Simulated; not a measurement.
# BaCuP2O6, PBE: a self-consistent calculation at fixed positions

Program: an electronic-structure code (development build), plane waves with its own PAW datasets. The cell is a known structure type with other elements put in, then strained and with its atoms displaced. It was generated, and needn't be a real material.

## Input

Lengths are in Å, energies in eV and positions fractional. Keys for the starting density, mixing and convergence are left out.

```yaml
crystal:
  lattice:
    - [5.306311, -0.009485, -0.086535]
    - [-2.66137, 4.703592, 0.087956]
    - [-0.090846, -3.075124, 5.705844]
  atoms:
    - { symbol: Ba, position: [0.002671, 0.009039, 0.99883] }
    - { symbol: Cu, position: [0.499845, 0.99666, 0.50422] }
    - { symbol: P, position: [0.234722, 0.476411, 0.715217] }
    - { symbol: P, position: [0.764694, 0.530008, 0.284591] }
    - { symbol: O, position: [0.381797, 0.325009, 0.728095] }
    - { symbol: O, position: [0.381299, 0.76611, 0.719566] }
    - { symbol: O, position: [0.951941, 0.350959, 0.733799] }
    - { symbol: O, position: [0.612268, 0.671977, 0.273653] }
    - { symbol: O, position: [0.043003, 0.653112, 0.271256] }
    - { symbol: O, position: [0.616919, 0.227259, 0.272246] }
kpoints:
  mp_grid: { grid: [4, 4, 3], shift: [0.5, 0.5, 0.5] }
magnetization:
  spin_polarized: false
scf:
  occupations: { method: fermi_dirac }
  lower_state_search: "off"
hamiltonian:
  pseudopotentials: { kind: paw }
  xc: pbe
basis:
  ecutwfc: 420
```

## Result

- Free energy: -17487.1072 eV per cell, -1748.7107 eV per atom (its zero depends on the PAW datasets)
- Energy extrapolated to zero smearing: -17487.0624 eV per cell
- Valence electrons: 75
- k-points at the start of the run: 24
- Spin: not polarised

Electrons near each atom are the smooth valence density's integral over a sphere (radii in Å: Ba 1.40, Cu 1.40, P 1.39, O 0.95). The spheres may overlap, only waves up to 11 Å⁻¹ are summed, and the values aren't ionic charges.

| Atom | Electrons |
|---|---|
| Ba 1 | 7.30 |
| Cu 2 | 18.46 |
| P 3 | 11.43 |
| P 4 | 11.53 |
| O 5 | 6.01 |
| O 6 | 6.09 |
| O 7 | 6.11 |
| O 8 | 6.04 |
| O 9 | 6.15 |
| O 10 | 6.02 |

Long-wave Fourier components of the smooth valence density, as its integral over the cell times exp(-iG·r), in electrons:

| h k l | d, Å | Re | Im |
|---|---|---|---|
| 0 0 1 | 5.732 | -16.8 | 0.48 |
| 1 -1 0 | 4.510 | -17.0 | 0.54 |
| 0 1 -1 | 4.510 | -16.9 | -1.37 |
| 1 0 0 | 4.434 | -16.0 | -0.14 |
| 0 1 0 | 4.157 | 6.77 | 0.18 |
| 1 0 -1 | 4.098 | 6.71 | 0.34 |
| 1 -1 1 | 4.010 | 7.82 | -0.72 |
| 1 -1 -1 | 3.211 | 31.6 | 0.22 |
| 0 1 -2 | 3.142 | 31.4 | 1.16 |
| 1 0 1 | 3.115 | 32.5 | -0.09 |
| 0 0 2 | 2.866 | -10.6 | -0.78 |
| 0 1 1 | 2.801 | -3.07 | -0.68 |
| 1 0 -2 | 2.783 | -3.25 | -1.41 |
| 1 -1 2 | 2.711 | -3.10 | 1.48 |

This state isn't known to be the ground state.
